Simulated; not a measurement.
# Tl3AsAu3, a composed functional: a self-consistent calculation at fixed positions

Program: an electronic-structure code (development build), plane waves with its own PAW datasets. The cell is a known structure type with other elements put in, then strained and with its atoms displaced. It was generated, and needn't be a real material.

## Input

Lengths are in Å, energies in eV and positions fractional. Keys for the starting density, mixing and convergence are left out.

```yaml
crystal:
  lattice:
    - [5.990398, -0.027397, -0.02984]
    - [-1.66446, 5.742739, 0.007313]
    - [-1.65478, -2.151917, 5.3627]
  atoms:
    - { symbol: Tl, position: [0.968114, 0.000642, 0.634731] }
    - { symbol: Tl, position: [0.57332, 0.967414, 0.959139] }
    - { symbol: Tl, position: [0.985888, 0.603421, 0.982432] }
    - { symbol: As, position: [0.407045, 0.480787, 0.419411] }
    - { symbol: Au, position: [0.441635, 0.391099, 0.058507] }
    - { symbol: Au, position: [0.064269, 0.409913, 0.394966] }
    - { symbol: Au, position: [0.438768, 0.090305, 0.480505] }
kpoints:
  mp_grid: { grid: [4, 4, 4], shift: [0.5, 0.5, 0.5] }
magnetization:
  spin_polarized: false
scf:
  occupations: { method: fermi_dirac }
  lower_state_search: "off"
hamiltonian:
  pseudopotentials: { kind: paw }
  xc: { exchange: r2scan, correlation: pbe }
basis:
  ecutwfc: 500
```

## Result

- Free energy: -78714.8606 eV per cell, -11244.9801 eV per atom (its zero depends on the PAW datasets)
- Energy extrapolated to zero smearing: -78714.8160 eV per cell
- Valence electrons: 111
- k-points at the start of the run: 32
- Spin: not polarised

Electrons near each atom are the smooth valence density's integral over a sphere (radii in Å: Tl 1.40, As 1.40, Au 1.40). The spheres may overlap, only waves up to 11 Å⁻¹ are summed, and the values aren't ionic charges.

| Atom | Electrons |
|---|---|
| Tl 1 | 11.19 |
| Tl 2 | 11.22 |
| Tl 3 | 11.19 |
| As 4 | 15.58 |
| Au 5 | 18.02 |
| Au 6 | 18.39 |
| Au 7 | 17.78 |

Long-wave Fourier components of the smooth valence density, as its integral over the cell times exp(-iG·r), in electrons:

| h k l | d, Å | Re | Im |
|---|---|---|---|
| 0 0 1 | 5.354 | -11.6 | -12.4 |
| 0 1 0 | 5.318 | -13.1 | -20.7 |
| 1 0 0 | 5.310 | -14.9 | -17.7 |
| 1 0 -1 | 4.796 | 6.02 | 5.90 |
| 1 -1 0 | 4.793 | 2.83 | 2.33 |
| 0 1 -1 | 4.770 | 3.50 | -10.8 |
| 1 -1 -1 | 3.585 | -5.04 | -7.64 |
| 1 -1 1 | 3.557 | 3.85 | -7.92 |
| 1 1 -1 | 3.539 | -1.88 | 2.57 |
| 0 1 1 | 3.219 | -15.0 | 32.0 |
| 1 0 1 | 3.207 | -14.6 | 19.6 |
| 1 1 0 | 3.192 | -16.5 | 25.0 |
| 1 0 -2 | 2.872 | -26.2 | -7.95 |
| 1 -2 0 | 2.859 | -12.0 | -3.43 |

This state isn't known to be the ground state.
